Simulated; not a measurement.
# SnCsMn, a composed functional: a self-consistent calculation at fixed positions

Program: an electronic-structure code (development build), plane waves with its own PAW datasets. The cell is a known structure type with other elements put in, then strained and with its atoms displaced. It was generated, and needn't be a real material.

## Input

Lengths are in Å, energies in eV and positions fractional. Keys for the starting density, mixing and convergence are left out.

```yaml
crystal:
  lattice:
    - [-0.01233, 3.620588, 3.626624]
    - [3.602506, -0.022497, 3.636792]
    - [3.593429, 3.621679, -0.01342]
  atoms:
    - { symbol: Sn, position: [0.038151, 0.983094, 0.967634], spin: 0.0 }
    - { symbol: Cs, position: [0.529708, 0.52861, 0.501601], spin: 0.0 }
    - { symbol: Mn, position: [0.210156, 0.231306, 0.261638], spin: 4.5 }
kpoints:
  mp_grid: { grid: [3, 3, 3], shift: [0, 0, 0] }
magnetization:
  spin_polarized: true
scf:
  occupations: { method: fermi_dirac }
hamiltonian:
  pseudopotentials: { kind: paw }
  xc:
    exchange: pbe
    correlation: pbe
    exx: [{ coeff: 0.395, omega: 0.883 }, { coeff: 0.133 }]
basis:
  ecutwfc: 420
```

## Result

The hybrid ran on the mesh above. Its free energy and density were then corrected to a 4×4×4 mesh, by adding the change that a PBE run showed between the two meshes.

- Free energy: -15603.7078 eV per cell, -5201.2359 eV per atom (its zero depends on the PAW datasets)
- Valence electrons: 38
- k-points at the start of the run: 14
- Spin: collinear
- Total spin moment of the cell: about 4.1 μB

Electrons near each atom are the smooth valence density's integral over a sphere (radii in Å: Sn 1.40, Cs 1.40, Mn 1.40). The spheres may overlap, only waves up to 11 Å⁻¹ are summed, and the values aren't ionic charges. The spin moments are the program's own, from other spheres that don't overlap.

| Atom | Electrons | Spin moment, μB |
|---|---|---|
| Sn 1 | 12.24 | -0.30 |
| Cs 2 | 6.79 | 0.00 |
| Mn 3 | 13.82 | 4.57 |

Long-wave Fourier components of the smooth valence density, as its integral over the cell times exp(-iG·r), in electrons:

| h k l | d, Å | Re | Im |
|---|---|---|---|
| 0 1 0 | 4.202 | 6.92 | -10.0 |
| 0 0 1 | 4.188 | 4.36 | -9.89 |
| 1 0 0 | 4.186 | 8.29 | -13.3 |
| 1 1 1 | 4.167 | 2.23 | 14.0 |
| 1 1 0 | 3.638 | 2.64 | -6.81 |
| 1 0 1 | 3.632 | 2.32 | -3.14 |
| 0 1 1 | 3.604 | 1.64 | 1.66 |
| 0 1 -1 | 2.579 | 18.1 | 0.74 |
| 1 -1 0 | 2.566 | 17.9 | -1.17 |
| 2 1 1 | 2.562 | 16.5 | 2.57 |
| 1 0 -1 | 2.562 | 17.1 | -0.40 |
| 1 2 1 | 2.559 | 17.0 | 3.87 |
| 1 1 2 | 2.551 | 17.4 | 3.12 |
| 1 -1 1 | 2.196 | 5.17 | -8.96 |

This state isn't known to be the ground state.
